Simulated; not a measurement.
# Rh4H12, r2SCAN: a self-consistent calculation at fixed positions

Program: an electronic-structure code (development build), plane waves with its own PAW datasets. The cell is a known structure type with other elements put in, at an estimated volume. It was generated, and needn't be a real material.

## Input

Lengths are in Å, energies in eV and positions fractional. Keys for the starting density, mixing and convergence are left out.

```yaml
crystal:
  lattice:
    - [5.900518, 0.0, 0.0]
    - [0.0, 5.900518, 0.0]
    - [0.0, 0.0, 5.900518]
  atoms:
    - { symbol: Rh, position: [0.25, 0.25, 0.25] }
    - { symbol: Rh, position: [0.25, 0.75, 0.75] }
    - { symbol: Rh, position: [0.75, 0.75, 0.25] }
    - { symbol: Rh, position: [0.75, 0.25, 0.75] }
    - { symbol: H, position: [0.184, 0.5, 0.0] }
    - { symbol: H, position: [0.0, 0.684, 0.5] }
    - { symbol: H, position: [0.816, 0.5, 0.0] }
    - { symbol: H, position: [0.0, 0.316, 0.5] }
    - { symbol: H, position: [0.0, 0.184, 0.5] }
    - { symbol: H, position: [0.5, 0.0, 0.684] }
    - { symbol: H, position: [0.0, 0.816, 0.5] }
    - { symbol: H, position: [0.5, 0.0, 0.316] }
    - { symbol: H, position: [0.316, 0.5, 0.0] }
    - { symbol: H, position: [0.5, 0.0, 0.184] }
    - { symbol: H, position: [0.684, 0.5, 0.0] }
    - { symbol: H, position: [0.5, 0.0, 0.816] }
kpoints:
  mp_grid: { grid: [3, 3, 3], shift: [0.0, 0.0, 0.0] }
magnetization:
  spin_polarized: false
scf:
  occupations: { method: fermi_dirac, width: 0.1182 }
  lower_state_search: "off"
hamiltonian:
  pseudopotentials: { kind: paw }
  xc: r2scan
basis:
  ecutwfc: 500
```

## Result

- Free energy: -25837.5609 eV per cell, -1614.8476 eV per atom (its zero depends on the PAW datasets)
- Energy extrapolated to zero smearing: -25837.2710 eV per cell
- Valence electrons: 80
- k-points at the start of the run: 4
- Spin: not polarised

Electrons near each atom are the smooth valence density's integral over a sphere (radii in Å: Rh 1.40, H 0.66). The spheres may overlap, only waves up to 11 Å⁻¹ are summed, and the values aren't ionic charges.

| Atom | Electrons |
|---|---|
| Rh 1 | 15.85 |
| Rh 2 | 15.85 |
| Rh 3 | 15.85 |
| Rh 4 | 15.85 |
| H 5 | 0.75 |
| H 6 | 0.75 |
| H 7 | 0.75 |
| H 8 | 0.75 |
| H 9 | 0.75 |
| H 10 | 0.75 |
| H 11 | 0.75 |
| H 12 | 0.75 |
| H 13 | 0.75 |
| H 14 | 0.75 |
| H 15 | 0.75 |
| H 16 | 0.75 |

Long-wave Fourier components of the smooth valence density, as its integral over the cell times exp(-iG·r), in electrons:

| h k l | d, Å | Re | Im |
|---|---|---|---|
| 0 1 1 | 4.172 | -2.98 | 0.00 |
| 0 1 -1 | 4.172 | -2.98 | 0.00 |
| 1 0 1 | 4.172 | -2.98 | 0.00 |
| 1 0 -1 | 4.172 | -2.98 | 0.00 |
| 1 1 0 | 4.172 | -2.98 | 0.00 |
| 1 -1 0 | 4.172 | -2.98 | 0.00 |
| 1 1 1 | 3.407 | 0.00 | 47.2 |
| 1 1 -1 | 3.407 | 0.00 | -47.2 |
| 1 -1 1 | 3.407 | 0.00 | -47.2 |
| 1 -1 -1 | 3.407 | 0.00 | 47.2 |
| 0 0 2 | 2.950 | -39.4 | 0.00 |
| 0 2 0 | 2.950 | -39.4 | 0.00 |
| 2 0 0 | 2.950 | -39.4 | 0.00 |
| 0 1 2 | 2.639 | -3.90 | 0.00 |

This state isn't known to be the ground state.
